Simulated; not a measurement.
# Cs2F6Co, r2SCAN: a self-consistent calculation at fixed positions

Program: an electronic-structure code (development build), plane waves with its own PAW datasets. The cell matches entry 1532033 of the Crystallography Open Database, at 1.023 times its volume per atom.

## Input

Lengths are in Å, energies in eV and positions fractional. Keys for the starting density, mixing and convergence are left out.

```yaml
crystal:
  lattice:
    - [0.0, 4.49114103, 4.49114103]
    - [4.49114103, 0.0, 4.49114103]
    - [4.49114103, 4.49114103, 0.0]
  atoms:
    - { symbol: Cs, position: [0.25, 0.25, 0.25] }
    - { symbol: Cs, position: [0.75, 0.75, 0.75] }
    - { symbol: F, position: [0.805, 0.195, 0.195] }
    - { symbol: F, position: [0.195, 0.805, 0.195] }
    - { symbol: F, position: [0.195, 0.805, 0.805] }
    - { symbol: F, position: [0.805, 0.195, 0.805] }
    - { symbol: F, position: [0.195, 0.195, 0.805] }
    - { symbol: F, position: [0.805, 0.805, 0.195] }
    - { symbol: Co, position: [0.0, 0.0, 0.0] }
kpoints:
  mp_grid: { grid: [4, 4, 4], shift: [0.0, 0.0, 0.0] }
magnetization:
  spin_polarized: false
scf:
  occupations: { method: fermi_dirac, width: 0.0388 }
  lower_state_search: "off"
hamiltonian:
  pseudopotentials: { kind: paw }
  xc: r2scan
basis:
  ecutwfc: 500
```

## Result

- Free energy: -21367.1802 eV per cell, -2374.1311 eV per atom (its zero depends on the PAW datasets)
- Energy extrapolated to zero smearing: -21367.1323 eV per cell
- Valence electrons: 77
- k-points at the start of the run: 8
- Spin: not polarised

Electrons near each atom are the smooth valence density's integral over a sphere (radii in Å: Cs 1.40, F 0.96, Co 1.39). The spheres may overlap, only waves up to 11 Å⁻¹ are summed, and the values aren't ionic charges.

| Atom | Electrons |
|---|---|
| Cs 1 | 6.65 |
| Cs 2 | 6.65 |
| F 3 | 6.74 |
| F 4 | 6.74 |
| F 5 | 6.74 |
| F 6 | 6.74 |
| F 7 | 6.74 |
| F 8 | 6.74 |
| Co 9 | 19.53 |

Long-wave Fourier components of the smooth valence density, as its integral over the cell times exp(-iG·r), in electrons:

| h k l | d, Å | Re | Im |
|---|---|---|---|
| 0 1 0 | 5.186 | 28.1 | 0.00 |
| 1 0 0 | 5.186 | 28.1 | 0.00 |
| 1 1 1 | 5.186 | 28.1 | 0.00 |
| 0 0 1 | 5.186 | 28.1 | 0.00 |
| 0 1 1 | 4.491 | 19.3 | 0.00 |
| 1 0 1 | 4.491 | 19.3 | 0.00 |
| 1 1 0 | 4.491 | 19.3 | 0.00 |
| 1 2 1 | 3.176 | 13.1 | 0.00 |
| 1 -1 0 | 3.176 | 13.1 | 0.00 |
| 2 1 1 | 3.176 | 13.1 | 0.00 |
| 0 1 -1 | 3.176 | 13.1 | 0.00 |
| 1 0 -1 | 3.176 | 13.1 | 0.00 |
| 1 1 2 | 3.176 | 13.1 | 0.00 |
| 0 2 1 | 2.708 | 9.68 | 0.00 |

This state isn't known to be the ground state.
